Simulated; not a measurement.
# P2Cu2Th, HSE06: a self-consistent calculation at fixed positions

Program: an electronic-structure code (development build), plane waves with its own PAW datasets. The cell is strained, with displaced atoms. It was generated, and needn't be a real material.

## Input

Lengths are in Å, energies in eV and positions fractional. Keys for the starting density, mixing and convergence are left out.

```yaml
crystal:
  lattice:
    - [1.941511, 3.628183, 0.071051]
    - [-1.97429, 3.647108, 0.053641]
    - [0.027961, 0.115618, 6.677196]
  atoms:
    - { symbol: P, position: [0.353208, 0.255955, 0.299205] }
    - { symbol: P, position: [0.732454, 0.609105, 0.760054] }
    - { symbol: Cu, position: [0.352915, 0.30003, 0.654565] }
    - { symbol: Cu, position: [0.620696, 0.714642, 0.377418] }
    - { symbol: Th, position: [0.030418, 0.987723, 0.006695] }
kpoints:
  mp_grid: { grid: [3, 3, 2], shift: [0, 0, 0] }
magnetization:
  spin_polarized: false
scf:
  occupations: { method: methfessel_paxton, width: 0.0109 }
hamiltonian:
  pseudopotentials: { kind: paw }
  xc: hse06
basis:
  ecutwfc: 420
```

## Result

The hybrid ran on the mesh above. Its free energy and density were then corrected to a 5×5×3 mesh, by adding the change that a PBE run showed between the two meshes.

- Free energy: -27999.7926 eV per cell, -5599.9585 eV per atom (its zero depends on the PAW datasets)
- Valence electrons: 60
- k-points at the start of the run: 10
- Spin: not polarised

Electrons near each atom are the smooth valence density's integral over a sphere (radii in Å: P 1.39, Cu 1.40, Th 1.40). The spheres may overlap, only waves up to 11 Å⁻¹ are summed, and the values aren't ionic charges.

| Atom | Electrons |
|---|---|
| P 1 | 5.11 |
| P 2 | 4.86 |
| Cu 3 | 18.71 |
| Cu 4 | 18.89 |
| Th 5 | 8.47 |

Long-wave Fourier components of the smooth valence density, as its integral over the cell times exp(-iG·r), in electrons:

| h k l | d, Å | Re | Im |
|---|---|---|---|
| 0 0 1 | 6.674 | -14.7 | 2.08 |
| 1 1 0 | 3.636 | -15.2 | -1.79 |
| 0 1 0 | 3.461 | -5.21 | -0.17 |
| 1 0 0 | 3.434 | -17.4 | -2.18 |
| 0 0 2 | 3.337 | -4.61 | 2.30 |
| 1 1 1 | 3.240 | -1.08 | -0.25 |
| 1 1 -1 | 3.147 | 30.8 | 2.76 |
| 1 0 1 | 3.084 | 30.3 | 0.16 |
| 0 1 1 | 3.083 | 27.3 | -4.61 |
| 0 1 -1 | 3.062 | -10.0 | 1.64 |
| 1 0 -1 | 3.024 | 3.19 | -1.60 |
| 1 1 2 | 2.502 | 27.7 | -4.66 |
| 1 0 2 | 2.422 | -13.1 | 0.64 |
| 1 1 -2 | 2.417 | -15.1 | -3.78 |

This state isn't known to be the ground state.
